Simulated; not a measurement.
# Sr2CuTaO2, a composed functional: a self-consistent calculation at fixed positions

Program: an electronic-structure code (development build), plane waves with its own PAW datasets. The cell is a known structure type with other elements put in, at an estimated volume. It was generated, and needn't be a real material.

## Input

Lengths are in Å, energies in eV and positions fractional. Keys for the starting density, mixing and convergence are left out.

```yaml
crystal:
  lattice:
    - [1.904068, 3.297939, 0.0]
    - [-1.904068, 3.297939, 0.0]
    - [-1.904068, 1.09931, 8.994933]
  atoms:
    - { symbol: Sr, position: [0.7467, 0.5066, 0.2401] }
    - { symbol: Sr, position: [0.2533, 0.4934, 0.7599] }
    - { symbol: Cu, position: [0.5, 0.0, 0.5], spin: 1.0 }
    - { symbol: Ta, position: [0.0, 0.0, 0.0] }
    - { symbol: O, position: [0.436, 0.128, 0.308] }
    - { symbol: O, position: [0.564, 0.872, 0.692] }
kpoints:
  mp_grid: { grid: [3, 3, 1], shift: [0, 0, 0] }
magnetization:
  spin_polarized: true
scf:
  occupations: { method: fermi_dirac }
hamiltonian:
  pseudopotentials: { kind: paw }
  xc:
    exchange: pbe
    correlation: pbe
    exx: { coeff: 0.199, omega: 0.26 }
basis:
  ecutwfc: 420
```

## Result

The hybrid ran on the mesh above. Its free energy and density were then corrected to a 6×6×2 mesh, by adding the change that a PBE run showed between the two meshes.

- Free energy: -24781.4364 eV per cell, -4130.2394 eV per atom (its zero depends on the PAW datasets)
- Valence electrons: 64
- k-points at the start of the run: 4
- Spin: collinear
- Total spin moment of the cell: about -4.4 μB

Electrons near each atom are the smooth valence density's integral over a sphere (radii in Å: Sr 1.40, Cu 1.40, Ta 1.40, O 0.95). The spheres may overlap, only waves up to 11 Å⁻¹ are summed, and the values aren't ionic charges. The spin moments are the program's own, from other spheres that don't overlap.

| Atom | Electrons | Spin moment, μB |
|---|---|---|
| Sr 1 | 8.40 | -0.07 |
| Sr 2 | 8.40 | -0.07 |
| Cu 3 | 19.69 | -0.01 |
| Ta 4 | 11.07 | -2.50 |
| O 5 | 5.82 | -0.05 |
| O 6 | 5.82 | -0.05 |

Long-wave Fourier components of the smooth valence density, as its integral over the cell times exp(-iG·r), in electrons:

| h k l | d, Å | Re | Im |
|---|---|---|---|
| 0 0 1 | 8.995 | -9.48 | 0.00 |
| 0 0 2 | 4.497 | 4.48 | 0.00 |
| 0 1 1 | 3.274 | -17.0 | 0.00 |
| 1 0 0 | 3.274 | -17.0 | 0.00 |
| 1 1 0 | 3.274 | -17.0 | 0.00 |
| 0 1 0 | 3.204 | 18.5 | 0.00 |
| 1 0 -1 | 3.204 | 18.5 | 0.00 |
| 1 1 1 | 3.204 | 18.5 | 0.00 |
| 0 0 3 | 2.998 | -1.62 | 0.00 |
| 0 1 2 | 2.963 | 29.8 | 0.00 |
| 1 0 1 | 2.963 | 29.8 | 0.00 |
| 1 1 -1 | 2.963 | 29.8 | 0.00 |
| 0 1 -1 | 2.814 | -5.19 | 0.00 |
| 1 0 -2 | 2.814 | -5.19 | 0.00 |

This state isn't known to be the ground state.
